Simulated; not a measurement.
# BNa3F8, r2SCAN: a self-consistent calculation at fixed positions

Program: an electronic-structure code (development build), plane waves with its own PAW datasets. The cell is a known structure type with other elements put in, at an estimated volume. It was generated, and needn't be a real material.

## Input

Lengths are in Å, energies in eV and positions fractional. Keys for the starting density, mixing and convergence are left out.

```yaml
crystal:
  lattice:
    - [0.0, 5.358223, 0.0]
    - [5.358223, 0.0, 0.0]
    - [2.679111, 2.679111, -5.350419]
  atoms:
    - { symbol: B, position: [0.0, 0.0, 0.0] }
    - { symbol: Na, position: [0.75, 0.25, 0.5] }
    - { symbol: Na, position: [0.25, 0.75, 0.5] }
    - { symbol: F, position: [0.3489, 0.3489, 0.7748] }
    - { symbol: F, position: [0.3489, 0.8763, 0.7748] }
    - { symbol: F, position: [0.8763, 0.8763, 0.7748] }
    - { symbol: F, position: [0.8763, 0.3489, 0.7748] }
    - { symbol: F, position: [0.6511, 0.1237, 0.2252] }
    - { symbol: F, position: [0.6511, 0.6511, 0.2252] }
    - { symbol: F, position: [0.1237, 0.6511, 0.2252] }
    - { symbol: F, position: [0.1237, 0.1237, 0.2252] }
    - { symbol: Na, position: [0.5, 0.5, 0.0] }
kpoints:
  mp_grid: { grid: [4, 4, 4], shift: [0.0, 0.0, 0.0] }
magnetization:
  spin_polarized: false
scf:
  occupations: { method: fermi_dirac }
  lower_state_search: "off"
hamiltonian:
  pseudopotentials: { kind: paw }
  xc: r2scan
basis:
  ecutwfc: 500
```

## Result

- Free energy: -11095.6946 eV per cell, -924.6412 eV per atom (its zero depends on the PAW datasets)
- Energy extrapolated to zero smearing: -11095.4865 eV per cell
- Valence electrons: 86
- k-points at the start of the run: 13
- Spin: not polarised

Electrons near each atom are the smooth valence density's integral over a sphere (radii in Å: B 1.15, Na 1.40, F 0.96). The spheres may overlap, only waves up to 11 Å⁻¹ are summed, and the values aren't ionic charges.

| Atom | Electrons |
|---|---|
| B 1 | 1.53 |
| Na 2 | 8.32 |
| Na 3 | 8.32 |
| F 4 | 6.56 |
| F 5 | 6.56 |
| F 6 | 6.56 |
| F 7 | 6.56 |
| F 8 | 6.56 |
| F 9 | 6.56 |
| F 10 | 6.56 |
| F 11 | 6.56 |
| Na 12 | 8.42 |

Long-wave Fourier components of the smooth valence density, as its integral over the cell times exp(-iG·r), in electrons:

| h k l | d, Å | Re | Im |
|---|---|---|---|
| 0 0 1 | 5.350 | 2.14 | 0.00 |
| 1 0 1 | 4.791 | -2.69 | 0.00 |
| 0 1 0 | 4.791 | -2.69 | 0.00 |
| 0 1 1 | 4.791 | -2.69 | 0.00 |
| 1 0 0 | 4.791 | -2.69 | 0.00 |
| 1 1 1 | 3.789 | -5.72 | 0.00 |
| 1 -1 0 | 3.789 | -5.72 | 0.00 |
| 1 1 0 | 3.092 | 21.2 | 0.00 |
| 1 1 2 | 3.092 | 21.2 | 0.00 |
| 1 -1 1 | 3.092 | 21.2 | 0.00 |
| 1 -1 -1 | 3.092 | 21.2 | 0.00 |
| 0 1 2 | 2.969 | -7.88 | 0.00 |
| 0 1 -1 | 2.969 | -7.88 | 0.00 |
| 1 0 2 | 2.969 | -7.88 | 0.00 |

This state isn't known to be the ground state.
